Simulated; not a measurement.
# Pb2Rh2, r2SCAN: a self-consistent calculation at fixed positions

Program: an electronic-structure code (development build), plane waves with its own PAW datasets. The cell is a known structure type with other elements put in, at an estimated volume. It was generated, and needn't be a real material.

## Input

Lengths are in Å, energies in eV and positions fractional. Keys for the starting density, mixing and convergence are left out.

```yaml
crystal:
  lattice:
    - [4.22292006, 0.0, 0.0]
    - [0.0, 4.22292006, 0.0]
    - [0.0, 0.0, 5.30246356]
  atoms:
    - { symbol: Pb, position: [0.0, 0.5, 0.24] }
    - { symbol: Pb, position: [0.5, 0.0, 0.76] }
    - { symbol: Rh, position: [0.0, 0.0, 0.0] }
    - { symbol: Rh, position: [0.5, 0.5, 0.0] }
kpoints:
  mp_grid: { grid: [4, 4, 4], shift: [0.5, 0.5, 0.5] }
magnetization:
  spin_polarized: false
scf:
  occupations: { method: cold, width: 0.1438 }
  lower_state_search: "off"
hamiltonian:
  pseudopotentials: { kind: paw }
  xc: r2scan
basis:
  ecutwfc: 500
```

## Result

- Free energy: -36669.6026 eV per cell, -9167.4006 eV per atom (its zero depends on the PAW datasets)
- Energy extrapolated to zero smearing: -36669.5991 eV per cell
- Valence electrons: 62
- k-points at the start of the run: 6
- Spin: not polarised

Electrons near each atom are the smooth valence density's integral over a sphere (radii in Å: Pb 1.40, Rh 1.40). The spheres may overlap, only waves up to 11 Å⁻¹ are summed, and the values aren't ionic charges.

| Atom | Electrons |
|---|---|
| Pb 1 | 12.47 |
| Pb 2 | 12.47 |
| Rh 3 | 16.68 |
| Rh 4 | 16.68 |

Long-wave Fourier components of the smooth valence density, as its integral over the cell times exp(-iG·r), in electrons:

| h k l | d, Å | Re | Im |
|---|---|---|---|
| 0 0 1 | 5.303 | 30.5 | 0.00 |
| 0 1 1 | 3.303 | 0.00 | 16.4 |
| 0 1 -1 | 3.303 | 0.00 | -16.4 |
| 1 0 1 | 3.303 | 0.00 | -16.4 |
| 1 0 -1 | 3.303 | 0.00 | 16.4 |
| 1 1 0 | 2.986 | 6.61 | 0.00 |
| 1 -1 0 | 2.986 | 6.61 | 0.00 |
| 0 0 2 | 2.651 | 6.10 | 0.00 |
| 1 1 1 | 2.602 | 18.0 | 0.00 |
| 1 1 -1 | 2.602 | 18.0 | 0.00 |
| 1 -1 1 | 2.602 | 18.0 | 0.00 |
| 1 -1 -1 | 2.602 | 18.0 | 0.00 |
| 0 1 2 | 2.245 | 0.00 | 1.35 |
| 0 1 -2 | 2.245 | 0.00 | -1.35 |

This state isn't known to be the ground state.
